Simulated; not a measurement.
# Pt4Tb2, PBE: a self-consistent calculation at fixed positions

Program: an electronic-structure code (development build), plane waves with its own PAW datasets. The cell is a known structure type with other elements put in, then strained and with its atoms displaced. It was generated, and needn't be a real material.

## Input

Lengths are in Å, energies in eV and positions fractional. Keys for the starting density, mixing and convergence are left out.

```yaml
crystal:
  lattice:
    - [-0.055416, 3.878129, 3.759445]
    - [3.943425, 0.058929, 3.645101]
    - [4.022515, 3.842875, -0.020162]
  atoms:
    - { symbol: Pt, position: [0.616377, 0.62517, 0.633537] }
    - { symbol: Pt, position: [0.120992, 0.616383, 0.641065] }
    - { symbol: Pt, position: [0.627601, 0.643123, 0.105222] }
    - { symbol: Pt, position: [0.622007, 0.123892, 0.62917] }
    - { symbol: Tb, position: [0.999465, 0.992212, 0.999994] }
    - { symbol: Tb, position: [0.247625, 0.246135, 0.248639] }
kpoints:
  mp_grid: { grid: [4, 4, 4], shift: [0.0, 0.0, 0.0] }
magnetization:
  spin_polarized: false
scf:
  occupations: { method: fermi_dirac }
  lower_state_search: "off"
hamiltonian:
  pseudopotentials: { kind: paw }
  xc: pbe
basis:
  ecutwfc: 420
```

## Result

- Free energy: -69975.6523 eV per cell, -11662.6087 eV per atom (its zero depends on the PAW datasets)
- Energy extrapolated to zero smearing: -69974.7959 eV per cell
- Valence electrons: 110
- k-points at the start of the run: 36
- Spin: not polarised

Electrons near each atom are the smooth valence density's integral over a sphere (radii in Å: Pt 1.40, Tb 1.40). The spheres may overlap, only waves up to 11 Å⁻¹ are summed, and the values aren't ionic charges.

| Atom | Electrons |
|---|---|
| Pt 1 | 17.09 |
| Pt 2 | 17.07 |
| Pt 3 | 17.11 |
| Pt 4 | 17.14 |
| Tb 5 | 16.91 |
| Tb 6 | 16.90 |

Long-wave Fourier components of the smooth valence density, as the integral over the cell of the density times exp(-iG·r), in electrons:

| h k l | d, Å | Re | Im |
|---|---|---|---|
| 1 0 0 | 4.521 | -5.44 | 5.07 |
| 0 0 1 | 4.461 | -2.15 | 8.39 |
| 1 1 1 | 4.435 | -6.31 | -4.27 |
| 0 1 0 | 4.342 | -4.17 | 6.55 |
| 0 1 1 | 4.009 | -1.25 | 0.26 |
| 1 0 1 | 3.830 | -0.49 | -0.39 |
| 1 1 0 | 3.710 | -2.34 | 0.26 |
| 1 1 2 | 2.779 | 21.7 | -0.94 |
| 1 0 -1 | 2.772 | 21.8 | 1.76 |
| 1 -1 0 | 2.760 | 21.6 | 1.10 |
| 2 1 1 | 2.699 | 21.2 | 0.67 |
| 1 2 1 | 2.676 | 20.9 | 0.95 |
| 0 1 -1 | 2.632 | 20.9 | 4.56 |
| 1 -1 -1 | 2.415 | 22.0 | 21.1 |

This state isn't known to be the ground state. Spin polarisation was switched off, and a magnetic state may lie much lower.
